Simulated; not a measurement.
# NiAgO2, r2SCAN: a self-consistent calculation at fixed positions

Program: an electronic-structure code (development build), plane waves with its own PAW datasets. The cell is strained, with displaced atoms. It was generated, and needn't be a real material.

## Input

Lengths are in Å, energies in eV and positions fractional. Keys for the starting density, mixing and convergence are left out.

```yaml
crystal:
  lattice:
    - [2.983662, -0.001736, -0.005536]
    - [-1.493334, 2.575647, 0.006751]
    - [-0.010531, -1.706934, 6.189185]
  atoms:
    - { symbol: Ni, position: [0.512448, 0.943492, 0.515479] }
    - { symbol: Ag, position: [0.964341, 0.956637, 0.983046] }
    - { symbol: O, position: [0.109846, 0.228227, 0.347681] }
    - { symbol: O, position: [0.875846, 0.783599, 0.639196] }
kpoints:
  mp_grid: { grid: [7, 7, 3], shift: [0.5, 0.0, 0.5] }
magnetization:
  spin_polarized: true
scf:
  occupations: { method: cold, width: 0.026 }
hamiltonian:
  pseudopotentials: { kind: paw }
  xc: r2scan
basis:
  ecutwfc: 500
```

## Result

- Free energy: -14583.2685 eV per cell, -3645.8171 eV per atom (its zero depends on the PAW datasets)
- Energy extrapolated to zero smearing: -14583.2686 eV per cell
- Valence electrons: 49
- k-points at the start of the run: 74
- Spin: collinear
- Total spin moment of the cell: about 1.0 μB

Electrons near each atom are the smooth valence density's integral over a sphere (radii in Å: Ni 1.38, Ag 1.40, O 0.95). The spheres may overlap, only waves up to 11 Å⁻¹ are summed, and the values aren't ionic charges. The spin moments are the program's own, from other spheres that don't overlap.

| Atom | Electrons | Spin moment, μB |
|---|---|---|
| Ni 1 | 18.85 | 0.82 |
| Ag 2 | 18.03 | 0.00 |
| O 3 | 5.62 | 0.03 |
| O 4 | 5.83 | 0.03 |

Long-wave Fourier components of the smooth valence density, as its integral over the cell times exp(-iG·r), in electrons:

| h k l | d, Å | Re | Im |
|---|---|---|---|
| 0 0 1 | 6.192 | -6.40 | 3.10 |
| 0 0 2 | 3.096 | 23.6 | -0.06 |
| 1 -1 0 | 2.560 | 6.05 | 5.15 |
| 1 0 0 | 2.555 | 4.29 | 3.71 |
| 0 1 -1 | 2.549 | 5.09 | -4.01 |
| 1 0 -1 | 2.487 | 23.5 | 1.47 |
| 1 -1 1 | 2.485 | 21.3 | -5.46 |
| 0 1 0 | 2.483 | 23.1 | 7.07 |
| 1 -1 -1 | 2.262 | 13.7 | -5.61 |
| 1 0 1 | 2.254 | 13.7 | 0.58 |
| 0 1 -2 | 2.249 | 12.6 | 7.38 |
| 1 0 -2 | 2.121 | -7.18 | -0.96 |
| 0 1 1 | 2.119 | -7.87 | 0.55 |
| 1 -1 2 | 2.116 | -4.99 | 7.06 |

This state isn't known to be the ground state.
